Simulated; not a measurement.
# Co3S2Sn2, LDA: a self-consistent calculation at fixed positions

Program: an electronic-structure code (development build), plane waves with its own PAW datasets. The cell is strained, with displaced atoms. It was generated, and needn't be a real material.

## Input

Lengths are in Å, energies in eV and positions fractional. Keys for the starting density, mixing and convergence are left out.

```yaml
crystal:
  lattice:
    - [2.6838, 4.684737, -0.015077]
    - [-2.705403, 4.69721, -0.011453]
    - [0.004241, -3.139823, 4.435754]
  atoms:
    - { symbol: Co, position: [0.982606, 0.002025, 0.50266] }
    - { symbol: Co, position: [0.515112, 0.984391, 0.47968] }
    - { symbol: Co, position: [0.004464, 0.492877, 0.504969] }
    - { symbol: S, position: [0.282323, 0.274864, 0.844577] }
    - { symbol: S, position: [0.717356, 0.711956, 0.146272] }
    - { symbol: Sn, position: [0.499653, 0.508518, 0.488318] }
    - { symbol: Sn, position: [0.996798, 0.004864, 0.978151] }
kpoints:
  mp_grid: { grid: [4, 4, 4], shift: [0.0, 0.0, 0.0] }
magnetization:
  spin_polarized: false
scf:
  occupations: { method: tetrahedron }
  lower_state_search: "off"
hamiltonian:
  pseudopotentials: { kind: paw }
  xc: lda
basis:
  ecutwfc: 420
```

## Result

- Free energy: -28689.1094 eV per cell, -4098.4442 eV per atom (its zero depends on the PAW datasets)
- Valence electrons: 91
- k-points at the start of the run: 36
- Spin: not polarised

Electrons near each atom are the smooth valence density's integral over a sphere (radii in Å: Co 1.39, S 1.32, Sn 1.40). The spheres may overlap, only waves up to 11 Å⁻¹ are summed, and the values aren't ionic charges.

| Atom | Electrons |
|---|---|
| Co 1 | 17.17 |
| Co 2 | 17.17 |
| Co 3 | 17.12 |
| S 4 | 5.48 |
| S 5 | 5.59 |
| Sn 6 | 12.32 |
| Sn 7 | 12.29 |

Long-wave Fourier components of the smooth valence density, as its integral over the cell times exp(-iG·r), in electrons:

| h k l | d, Å | Re | Im |
|---|---|---|---|
| 1 1 -1 | 4.431 | 12.8 | -3.05 |
| 0 0 1 | 4.427 | -39.2 | -0.34 |
| 0 1 0 | 4.414 | 13.0 | 0.77 |
| 1 0 0 | 4.395 | 13.0 | 2.77 |
| 0 1 -1 | 3.830 | -1.32 | -1.51 |
| 1 0 -1 | 3.824 | -1.41 | -6.61 |
| 1 1 0 | 3.821 | -1.20 | 0.21 |
| 1 1 -2 | 2.717 | 5.57 | 0.03 |
| 1 2 -1 | 2.710 | 6.89 | -5.03 |
| 0 1 1 | 2.706 | 5.98 | -1.05 |
| 1 0 1 | 2.700 | 5.62 | 1.79 |
| 2 1 -1 | 2.699 | 7.43 | -1.58 |
| 1 -1 0 | 2.695 | 7.07 | 5.25 |
| 1 2 -2 | 2.316 | 12.4 | 3.95 |

This state isn't known to be the ground state.
